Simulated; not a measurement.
# YAg, HSE06 with spin-orbit coupling: a self-consistent calculation at fixed positions

Program: an electronic-structure code (development build), plane waves with its own PAW datasets. The cell is a known structure type with other elements put in, then strained and with its atoms displaced. It was generated, and needn't be a real material.

## Input

Lengths are in Å, energies in eV and positions fractional. Keys for the starting density, mixing and convergence are left out.

```yaml
crystal:
  lattice:
    - [3.581558, -0.010956, 0.026157]
    - [-0.010956, 3.725068, -0.115607]
    - [0.026157, -0.115607, 3.649237]
  atoms:
    - { symbol: "Y", position: [0.530955, 0.492263, 0.451043] }
    - { symbol: Ag, position: [0.062462, 0.02936, 0.028925] }
kpoints:
  mp_grid: { grid: [3, 3, 3], shift: [0, 0, 0] }
magnetization:
  noncollinear: true
  spin_orbit: true
scf:
  occupations: { method: cold, width: 0.2184 }
hamiltonian:
  pseudopotentials: { kind: paw_fr }
  xc: hse06
basis:
  ecutwfc: 420
```

## Result

The hybrid ran on the mesh above. Its free energy and density were then corrected to a 5×5×5 mesh, by adding the change that a PBE run showed between the two meshes.

- Free energy: -11443.4051 eV per cell, -5721.7026 eV per atom (its zero depends on the PAW datasets)
- Valence electrons: 30
- k-points at the start of the run: 14
- Spin: spinor wavefunctions, with every site's spin moment under 0.01 μB

Electrons near each atom are the smooth valence density's integral over a sphere (radii in Å: Y 1.40, Ag 1.40). The spheres may overlap, only waves up to 11 Å⁻¹ are summed, and the values aren't ionic charges.

| Atom | Electrons |
|---|---|
| Y 1 | 8.79 |
| Ag 2 | 18.18 |

Long-wave Fourier components of the smooth valence density, as the integral over the cell of the density times exp(-iG·r), in electrons:

| h k l | d, Å | Re | Im |
|---|---|---|---|
| 0 1 0 | 3.720 | 7.80 | -2.98 |
| 0 0 1 | 3.644 | 8.08 | -4.53 |
| 1 0 0 | 3.581 | 7.03 | -4.24 |
| 0 1 -1 | 2.688 | 15.9 | -1.18 |
| 1 -1 0 | 2.587 | 15.1 | -3.33 |
| 1 1 0 | 2.573 | 13.5 | -6.68 |
| 1 0 1 | 2.572 | 13.5 | -5.56 |
| 1 0 -1 | 2.536 | 14.4 | -4.31 |
| 0 1 1 | 2.525 | 14.1 | -2.47 |
| 1 -1 1 | 2.165 | 5.09 | -3.70 |
| 1 1 -1 | 2.135 | 5.35 | -2.03 |
| 1 1 1 | 2.070 | 3.19 | -6.45 |
| 1 -1 -1 | 2.058 | 5.97 | 1.39 |
| 0 2 0 | 1.860 | 9.35 | -2.48 |

A later search on this cell and these settings reached a state 19 meV per atom lower, so the state above isn't the ground state.
